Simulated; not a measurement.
# Ta3Ge6, PBE: a self-consistent calculation at fixed positions

Program: an electronic-structure code (development build), plane waves with its own PAW datasets. The cell is strained, with displaced atoms. It was generated, and needn't be a real material.

## Input

Lengths are in Å, energies in eV and positions fractional. Keys for the starting density, mixing and convergence are left out.

```yaml
crystal:
  lattice:
    - [2.411887, 4.218365, -0.015354]
    - [-2.380577, 4.200288, 0.027041]
    - [-0.065414, 0.010411, 7.507898]
  atoms:
    - { symbol: Ta, position: [0.482388, 0.503856, 0.507428] }
    - { symbol: Ta, position: [0.473315, 0.002282, 0.832398] }
    - { symbol: Ta, position: [0.010014, 0.585907, 0.129664] }
    - { symbol: Ge, position: [0.178292, 0.19188, 0.465752] }
    - { symbol: Ge, position: [0.886555, 0.290962, 0.807199] }
    - { symbol: Ge, position: [0.670814, 0.161174, 0.167191] }
    - { symbol: Ge, position: [0.825298, 0.839461, 0.544672] }
    - { symbol: Ge, position: [0.180751, 0.703277, 0.837922] }
    - { symbol: Ge, position: [0.358136, 0.863589, 0.147703] }
kpoints:
  mp_grid: { grid: [4, 4, 3], shift: [0.0, 0.0, 0.0] }
magnetization:
  spin_polarized: false
scf:
  occupations: { method: fermi_dirac }
  lower_state_search: "off"
hamiltonian:
  pseudopotentials: { kind: paw }
  xc: pbe
basis:
  ecutwfc: 420
```

## Result

- Free energy: -55565.0327 eV per cell, -6173.8925 eV per atom (its zero depends on the PAW datasets)
- Energy extrapolated to zero smearing: -55564.9585 eV per cell
- Valence electrons: 123
- k-points at the start of the run: 26
- Spin: not polarised

Electrons near each atom are the smooth valence density's integral over a sphere (radii in Å: Ta 1.40, Ge 1.40). The spheres may overlap, only waves up to 11 Å⁻¹ are summed, and the values aren't ionic charges.

| Atom | Electrons |
|---|---|
| Ta 1 | 11.12 |
| Ta 2 | 11.41 |
| Ta 3 | 11.33 |
| Ge 4 | 13.07 |
| Ge 5 | 13.25 |
| Ge 6 | 13.20 |
| Ge 7 | 13.16 |
| Ge 8 | 13.48 |
| Ge 9 | 13.27 |

Long-wave Fourier components of the smooth valence density, as its integral over the cell times exp(-iG·r), in electrons:

| h k l | d, Å | Re | Im |
|---|---|---|---|
| 0 0 1 | 7.507 | 2.57 | 4.55 |
| 1 1 0 | 4.209 | 0.20 | 2.10 |
| 1 0 0 | 4.178 | 2.16 | -4.92 |
| 0 1 0 | 4.151 | 9.68 | 2.57 |
| 0 0 2 | 3.753 | 1.05 | -6.11 |
| 1 1 1 | 3.676 | 8.29 | 2.69 |
| 1 0 -1 | 3.672 | -0.43 | -11.3 |
| 1 1 -1 | 3.667 | 2.73 | -4.16 |
| 0 1 1 | 3.659 | 0.53 | 2.45 |
| 1 0 1 | 3.629 | -1.66 | 5.65 |
| 0 1 -1 | 3.607 | 4.39 | 9.18 |
| 1 0 -2 | 2.812 | -11.2 | -10.1 |
| 0 1 2 | 2.807 | 6.10 | -0.74 |
| 1 1 2 | 2.805 | 0.10 | 5.95 |

This state isn't known to be the ground state.
